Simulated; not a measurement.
# K2As2Sn2, a composed functional: a self-consistent calculation at fixed positions

Program: an electronic-structure code (development build), plane waves with its own PAW datasets. The cell is a known structure type with other elements put in, at an estimated volume, with no exact symmetry. It was generated, and needn't be a real material.

## Input

Lengths are in Å, energies in eV and positions fractional. Keys for the starting density, mixing and convergence are left out.

```yaml
crystal:
  lattice:
    - [4.11780845, -0.07994318, -0.05511359]
    - [-2.12813786, 3.65533878, 0.05473098]
    - [-0.17253241, 0.09822946, 13.47397647]
  atoms:
    - { symbol: K, position: [0.386208, 0.593792, 0.99292] }
    - { symbol: K, position: [0.643418, 0.326215, 0.494782] }
    - { symbol: As, position: [0.319081, 0.653634, 0.689324] }
    - { symbol: As, position: [0.672882, 0.284519, 0.17093] }
    - { symbol: Sn, position: [0.997314, 0.991128, 0.294912] }
    - { symbol: Sn, position: [0.9623, 0.934013, 0.791284] }
kpoints:
  mp_grid: { grid: [3, 3, 1], shift: [0, 0, 0] }
magnetization:
  spin_polarized: false
scf:
  occupations: { method: fermi_dirac }
hamiltonian:
  pseudopotentials: { kind: paw }
  xc:
    exchange: hjs_pbesol
    correlation: pbesol
    exx: { coeff: 0.168, omega: 0.292 }
basis:
  ecutwfc: 420
```

## Result

The hybrid ran on the mesh above. Its free energy and density were then corrected to a 5×5×2 mesh, by adding the change that a PBEsol run showed between the two meshes.

- Free energy: -24619.3585 eV per cell, -4103.2264 eV per atom (its zero depends on the PAW datasets)
- Valence electrons: 76
- k-points at the start of the run: 5
- Spin: not polarised

Electrons near each atom are the smooth valence density's integral over a sphere (radii in Å: K 1.40, As 1.40, Sn 1.40). The spheres may overlap, only waves up to 11 Å⁻¹ are summed, and the values aren't ionic charges.

| Atom | Electrons |
|---|---|
| K 1 | 7.84 |
| K 2 | 7.82 |
| As 3 | 13.99 |
| As 4 | 13.86 |
| Sn 5 | 12.10 |
| Sn 6 | 12.20 |

Long-wave Fourier components of the smooth valence density, as the integral over the cell of the density times exp(-iG·r), in electrons:

| h k l | d, Å | Re | Im |
|---|---|---|---|
| 0 0 1 | 13.469 | 1.25 | 0.90 |
| 0 0 2 | 6.735 | -23.3 | -7.19 |
| 0 0 3 | 4.490 | -0.62 | -4.36 |
| 1 -1 0 | 3.636 | 3.56 | 0.71 |
| 0 1 0 | 3.613 | 1.67 | 0.70 |
| 1 -1 -1 | 3.537 | 16.2 | 1.12 |
| 1 0 0 | 3.518 | 0.54 | 2.73 |
| 0 1 1 | 3.502 | -22.6 | -4.02 |
| 1 -1 1 | 3.484 | -12.7 | 5.71 |
| 0 1 -1 | 3.478 | 19.9 | 5.04 |
| 1 0 -1 | 3.417 | -17.8 | 0.76 |
| 1 0 1 | 3.391 | 14.3 | 0.68 |
| 0 0 4 | 3.367 | 15.0 | 6.65 |
| 1 -1 -2 | 3.240 | -8.59 | -20.4 |

This state isn't known to be the ground state.
